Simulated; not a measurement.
# HgAg2C4K3Cl3, r2SCAN: a self-consistent calculation at fixed positions

Program: an electronic-structure code (development build), plane waves with its own PAW datasets. The cell is a stack of two films. It was generated, and needn't be a real material.

## Input

Lengths are in Å, energies in eV and positions fractional. Keys for the starting density, mixing and convergence are left out.

```yaml
crystal:
  lattice:
    - [4.528388, 0.032123, -0.022311]
    - [2.23226, -4.455505, -0.034477]
    - [-0.072286, 0.076005, 14.596116]
  atoms:
    - { symbol: Hg, position: [0.325813, 0.924623, 0.018971] }
    - { symbol: Ag, position: [0.972607, 0.682863, 0.195682] }
    - { symbol: C, position: [0.727869, 0.539445, 0.063428] }
    - { symbol: C, position: [0.066846, 0.938367, 0.130859] }
    - { symbol: C, position: [0.356215, 0.38418, 0.215226] }
    - { symbol: C, position: [0.67015, 0.755345, 0.310291] }
    - { symbol: Ag, position: [0.283404, 0.067501, 0.252503] }
    - { symbol: K, position: [0.323527, 0.678762, 0.399467] }
    - { symbol: K, position: [0.633869, 0.006269, 0.617547] }
    - { symbol: K, position: [0.983036, 0.314486, 0.814341] }
    - { symbol: Cl, position: [0.996771, 0.304719, 0.493186] }
    - { symbol: Cl, position: [0.279979, 0.673361, 0.702249] }
    - { symbol: Cl, position: [0.662924, 0.99115, 0.923905] }
kpoints:
  mp_grid: { grid: [5, 4, 2], shift: [0.0, 0.5, 0.5] }
magnetization:
  spin_polarized: false
scf:
  occupations: { method: fermi_dirac }
  lower_state_search: "off"
hamiltonian:
  pseudopotentials: { kind: paw }
  xc: r2scan
basis:
  ecutwfc: 500
```

## Result

- Free energy: -37906.5169 eV per cell, -2915.8859 eV per atom (its zero depends on the PAW datasets)
- Energy extrapolated to zero smearing: -37906.4088 eV per cell
- Valence electrons: 122
- k-points at the start of the run: 20
- Spin: not polarised

Electrons near each atom are the smooth valence density's integral over a sphere (radii in Å: Hg 1.40, Ag 1.40, C 1.06, K 1.40, Cl 1.28). The spheres may overlap, only waves up to 11 Å⁻¹ are summed, and the values aren't ionic charges.

| Atom | Electrons |
|---|---|
| Hg 1 | 19.01 |
| Ag 2 | 19.10 |
| C 3 | 3.21 |
| C 4 | 3.81 |
| C 5 | 3.92 |
| C 6 | 3.56 |
| Ag 7 | 18.67 |
| K 8 | 8.02 |
| K 9 | 7.84 |
| K 10 | 7.81 |
| Cl 11 | 6.22 |
| Cl 12 | 6.24 |
| Cl 13 | 6.37 |

Long-wave Fourier components of the smooth valence density, as its integral over the cell times exp(-iG·r), in electrons:

| h k l | d, Å | Re | Im |
|---|---|---|---|
| 0 0 1 | 14.595 | 18.1 | -32.3 |
| 0 0 2 | 7.298 | -14.6 | -12.6 |
| 0 0 3 | 4.865 | 1.66 | 15.1 |
| 0 1 0 | 4.471 | 21.4 | 17.5 |
| 0 1 -1 | 4.288 | -0.50 | 13.1 |
| 0 1 1 | 4.262 | 27.4 | 3.77 |
| 1 0 0 | 4.063 | 4.36 | -24.3 |
| 1 1 0 | 4.016 | -16.3 | -16.6 |
| 1 0 -1 | 3.918 | 18.0 | 0.62 |
| 1 0 1 | 3.910 | -16.7 | -11.5 |
| 1 1 -1 | 3.886 | -2.01 | -22.3 |
| 1 1 1 | 3.859 | -7.76 | 1.97 |
| 0 1 -2 | 3.830 | -1.72 | 3.93 |
| 0 1 2 | 3.795 | 17.8 | -4.14 |

This state isn't known to be the ground state.
